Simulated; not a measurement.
# B2CeNi2Sb2, PBE: a self-consistent calculation at fixed positions

Program: an electronic-structure code (development build), plane waves with its own PAW datasets. The cell is a stack of two films. It was generated, and needn't be a real material.

## Input

Lengths are in Å, energies in eV and positions fractional. Keys for the starting density, mixing and convergence are left out.

```yaml
crystal:
  lattice:
    - [3.711708, -0.013701, -0.060546]
    - [1.871548, -4.295191, -0.015828]
    - [-0.128183, -0.026694, 7.971867]
  atoms:
    - { symbol: B, position: [0.633704, 0.891709, 0.129938] }
    - { symbol: B, position: [0.162745, 0.767325, 0.219056] }
    - { symbol: Ce, position: [0.914821, 0.298003, 0.159319] }
    - { symbol: Ni, position: [0.505605, 0.275077, 0.61137] }
    - { symbol: Ni, position: [0.486117, 0.276618, 0.898138] }
    - { symbol: Sb, position: [0.855832, 0.567546, 0.758062] }
    - { symbol: Sb, position: [0.22367, 0.92301, 0.470536] }
kpoints:
  mp_grid: { grid: [5, 4, 3], shift: [0.0, 0.0, 0.5] }
magnetization:
  spin_polarized: false
scf:
  occupations: { method: fermi_dirac }
  lower_state_search: "off"
hamiltonian:
  pseudopotentials: { kind: paw }
  xc: pbe
basis:
  ecutwfc: 420
```

## Result

- Free energy: -31533.0388 eV per cell, -4504.7198 eV per atom (its zero depends on the PAW datasets)
- Energy extrapolated to zero smearing: -31532.9406 eV per cell
- Valence electrons: 84
- k-points at the start of the run: 31
- Spin: not polarised

Electrons near each atom are the smooth valence density's integral over a sphere (radii in Å: B 1.15, Ce 1.40, Ni 1.38, Sb 1.40). The spheres may overlap, only waves up to 11 Å⁻¹ are summed, and the values aren't ionic charges.

| Atom | Electrons |
|---|---|
| B 1 | 2.63 |
| B 2 | 2.87 |
| Ce 3 | 9.66 |
| Ni 4 | 17.74 |
| Ni 5 | 17.78 |
| Sb 6 | 13.24 |
| Sb 7 | 13.24 |

Long-wave Fourier components of the smooth valence density, as its integral over the cell times exp(-iG·r), in electrons:

| h k l | d, Å | Re | Im |
|---|---|---|---|
| 0 0 1 | 7.969 | -4.15 | 19.2 |
| 0 1 0 | 4.288 | -5.61 | -24.5 |
| 0 0 2 | 3.984 | 1.51 | -4.30 |
| 0 1 1 | 3.787 | 2.63 | -21.1 |
| 0 1 -1 | 3.765 | -22.2 | 6.69 |
| 1 1 0 | 3.415 | 2.43 | 11.9 |
| 1 0 0 | 3.396 | -16.6 | -0.20 |
| 1 1 -1 | 3.170 | 10.3 | 13.5 |
| 1 0 -1 | 3.161 | 6.97 | 25.4 |
| 1 1 1 | 3.108 | -24.3 | -2.62 |
| 1 0 1 | 3.088 | -6.76 | -5.74 |
| 0 1 2 | 2.929 | 9.59 | -3.36 |
| 0 1 -2 | 2.909 | 18.9 | -7.36 |
| 0 0 3 | 2.656 | -11.0 | 10.8 |

This state isn't known to be the ground state.
